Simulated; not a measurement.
# TbPt5, r2SCAN +U: a self-consistent calculation at fixed positions

Program: an electronic-structure code (development build), plane waves with its own PAW datasets. The cell is a known structure type with other elements put in, at an estimated volume. It was generated, and needn't be a real material.

## Input

Lengths are in Å, energies in eV and positions fractional. Keys for the starting density, mixing and convergence are left out.

```yaml
crystal:
  lattice:
    - [2.674494, 4.632354, 0.0]
    - [-2.674494, 4.632354, 0.0]
    - [0.0, 0.0, 4.469645]
  atoms:
    - { symbol: Tb, position: [0.0, 0.0, 0.0] }
    - { symbol: Pt, position: [0.5, 0.5, 0.5] }
    - { symbol: Pt, position: [0.5, 0.0, 0.5] }
    - { symbol: Pt, position: [0.0, 0.5, 0.5] }
    - { symbol: Pt, position: [0.3333, 0.3334, 0.0] }
    - { symbol: Pt, position: [0.6666, 0.6667, 0.0] }
kpoints:
  mp_grid: { grid: [4, 4, 4], shift: [0.0, 0.0, 0.5] }
magnetization:
  spin_polarized: false
scf:
  occupations: { method: methfessel_paxton, width: 0.0128 }
hamiltonian:
  pseudopotentials: { kind: paw }
  xc: r2scan
  hubbard:
    projectors: all-electron-ortho-atomic
    sites: [{ species: Tb, l: f, u_eff: 4.48 }]
basis:
  ecutwfc: 500
```

## Result

- Free energy: -72639.0188 eV per cell, -12106.5031 eV per atom (its zero depends on the PAW datasets)
- Energy extrapolated to zero smearing: -72639.0186 eV per cell
- Valence electrons: 109
- k-points at the start of the run: 32 (the crystal's symmetry wasn't imposed)
- Spin: not polarised

Electrons near each atom are the smooth valence density's integral over a sphere (radii in Å: Tb 1.40, Pt 1.40). The spheres may overlap, only waves up to 11 Å⁻¹ are summed, and the values aren't ionic charges.

| Atom | Electrons |
|---|---|
| Tb 1 | 16.55 |
| Pt 2 | 17.14 |
| Pt 3 | 17.14 |
| Pt 4 | 17.14 |
| Pt 5 | 17.10 |
| Pt 6 | 17.10 |

Eigenvalues of the Hubbard occupation matrices (for one spin):

- Tb 1 4f: 0.02 0.02 0.04 1.00 1.00 1.00 1.00

Long-wave Fourier components of the smooth valence density, as its integral over the cell times exp(-iG·r), in electrons:

| h k l | d, Å | Re | Im |
|---|---|---|---|
| 0 1 0 | 4.632 | -14.1 | 0.00 |
| 1 0 0 | 4.632 | -14.1 | 0.00 |
| 1 1 0 | 4.632 | -14.1 | 0.00 |
| 0 0 1 | 4.470 | 0.44 | 0.00 |
| 0 1 1 | 3.216 | 12.0 | 0.00 |
| 0 1 -1 | 3.216 | 12.0 | 0.00 |
| 1 0 1 | 3.216 | 12.0 | 0.00 |
| 1 0 -1 | 3.216 | 12.0 | 0.00 |
| 1 1 1 | 3.216 | 12.0 | 0.00 |
| 1 1 -1 | 3.216 | 12.0 | 0.00 |
| 1 -1 0 | 2.675 | 19.8 | 0.01 |
| 1 2 0 | 2.675 | 19.8 | -0.01 |
| 2 1 0 | 2.675 | 19.8 | 0.01 |
| 0 2 0 | 2.316 | 25.0 | 0.01 |

This state isn't known to be the ground state.
